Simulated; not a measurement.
# Te, r2SCAN: a self-consistent calculation at fixed positions

Program: an electronic-structure code (development build), plane waves with its own PAW datasets. The system is an isolated atom, molecule or cluster in a periodic box.

## Input

Lengths are in Å, energies in eV and positions fractional. Keys for the starting density, mixing and convergence are left out.

```yaml
crystal:
  lattice:
    - [10.617303, 0.0, 0.0]
    - [0.0, 11.031224, 0.0]
    - [0.0, 0.0, 11.88759]
  atoms:
    - { symbol: Te, position: [0.171735, 0.464427, 0.415261] }
kpoints:
  mp_grid: { grid: [1, 1, 1], shift: [0.0, 0.0, 0.0] }
magnetization:
  spin_polarized: false
scf:
  occupations: { method: methfessel_paxton, width: 0.1937 }
  lower_state_search: "off"
hamiltonian:
  pseudopotentials: { kind: paw }
  xc: r2scan
basis:
  ecutwfc: 500
```

## Result

- Free energy: -6991.5295 eV per cell, -6991.5295 eV per atom (its zero depends on the PAW datasets)
- Energy extrapolated to zero smearing: -6991.4934 eV per cell
- Valence electrons: 16
- k-points at the start of the run: 1
- Spin: not polarised

Electrons near each atom are the smooth valence density's integral over a sphere (radii in Å: Te 1.40). The spheres may overlap, only waves up to 11 Å⁻¹ are summed, and the values aren't ionic charges.

| Atom | Electrons |
|---|---|
| Te 1 | 13.81 |

Long-wave Fourier components of the smooth valence density, as its integral over the cell times exp(-iG·r), in electrons:

| h k l | d, Å | Re | Im |
|---|---|---|---|
| 0 0 1 | 11.888 | -13.2 | -7.78 |
| 0 1 0 | 11.031 | -14.8 | -3.37 |
| 1 0 0 | 10.617 | 7.16 | -13.4 |
| 0 1 1 | 8.086 | 10.6 | 10.0 |
| 0 1 -1 | 8.086 | 13.9 | -4.44 |
| 1 0 1 | 7.919 | -12.4 | 7.57 |
| 1 0 -1 | 7.919 | 0.59 | 14.5 |
| 1 1 0 | 7.650 | -9.48 | 10.9 |
| 1 -1 0 | 7.650 | -3.83 | 13.9 |
| 1 1 1 | 6.433 | 13.2 | -4.41 |
| 1 1 -1 | 6.433 | 2.53 | -13.7 |
| 1 -1 1 | 6.433 | 9.97 | -9.67 |
| 1 -1 -1 | 6.433 | -3.63 | -13.4 |
| 0 0 2 | 5.944 | 6.58 | 11.9 |

This state isn't known to be the ground state.
